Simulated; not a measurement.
# O4Au2RbCsNa4, r2SCAN: a self-consistent calculation at fixed positions

Program: an electronic-structure code (development build), plane waves with its own PAW datasets. The cell is a crystal's, with a point defect. It was generated, and needn't be a real material.

## Input

Lengths are in Å, energies in eV and positions fractional. Keys for the starting density, mixing and convergence are left out.

```yaml
crystal:
  lattice:
    - [9.873569, 0.048255, -0.065443]
    - [0.027173, 5.705766, -0.012168]
    - [-0.026938, -0.008894, 4.220327]
  atoms:
    - { symbol: O, position: [0.665932, 0.260385, 0.502636] }
    - { symbol: O, position: [0.337485, 0.7164, 0.545455] }
    - { symbol: O, position: [0.160882, 0.250116, 0.985193] }
    - { symbol: O, position: [0.851708, 0.751861, 0.019025] }
    - { symbol: Au, position: [0.500806, 0.502149, 0.52994] }
    - { symbol: Au, position: [0.007689, 0.003023, 0.954967] }
    - { symbol: Rb, position: [0.502434, 0.002101, 0.987492] }
    - { symbol: Cs, position: [0.009927, 0.505252, 0.469777] }
    - { symbol: Na, position: [0.737228, 0.410228, 0.994456] }
    - { symbol: Na, position: [0.277821, 0.576901, 0.048067] }
    - { symbol: Na, position: [0.216664, 0.058329, 0.540197] }
    - { symbol: Na, position: [0.779152, 0.891205, 0.494773] }
kpoints:
  mp_grid: { grid: [2, 3, 4], shift: [0.0, 0.5, 0.0] }
magnetization:
  spin_polarized: false
scf:
  occupations: { method: fermi_dirac }
  lower_state_search: "off"
hamiltonian:
  pseudopotentials: { kind: paw }
  xc: r2scan
basis:
  ecutwfc: 500
```

## Result

- Free energy: -43522.7622 eV per cell, -3626.8969 eV per atom (its zero depends on the PAW datasets)
- Energy extrapolated to zero smearing: -43522.7622 eV per cell
- Valence electrons: 116
- k-points at the start of the run: 14
- Spin: not polarised

Electrons near each atom are the smooth valence density's integral over a sphere (radii in Å: O 0.95, Au 1.40, Rb 1.40, Cs 1.40, Na 1.40). The spheres may overlap, only waves up to 11 Å⁻¹ are summed, and the values aren't ionic charges.

| Atom | Electrons |
|---|---|
| O 1 | 5.57 |
| O 2 | 5.62 |
| O 3 | 5.60 |
| O 4 | 5.59 |
| Au 5 | 17.94 |
| Au 6 | 17.91 |
| Rb 7 | 7.48 |
| Cs 8 | 6.74 |
| Na 9 | 8.37 |
| Na 10 | 8.43 |
| Na 11 | 8.42 |
| Na 12 | 8.36 |

Long-wave Fourier components of the smooth valence density, as its integral over the cell times exp(-iG·r), in electrons:

| h k l | d, Å | Re | Im |
|---|---|---|---|
| 1 0 0 | 9.873 | 1.53 | -1.19 |
| 0 1 0 | 5.705 | -1.19 | 1.52 |
| 1 1 0 | 4.961 | 24.8 | -0.44 |
| 2 0 0 | 4.936 | 4.73 | -1.13 |
| 1 -1 0 | 4.920 | 23.9 | -0.69 |
| 0 0 1 | 4.220 | 0.63 | 7.57 |
| 1 0 -1 | 3.899 | 22.1 | -0.51 |
| 1 0 1 | 3.862 | 25.7 | -0.89 |
| 2 1 0 | 3.751 | -20.9 | -3.58 |
| 2 -1 0 | 3.715 | 25.3 | -3.15 |
| 0 1 -1 | 3.400 | 9.65 | -8.00 |
| 0 1 1 | 3.386 | 12.9 | 2.14 |
| 3 0 0 | 3.291 | -3.58 | -2.30 |
| 1 1 -1 | 3.231 | -10.5 | -7.03 |

This state isn't known to be the ground state.
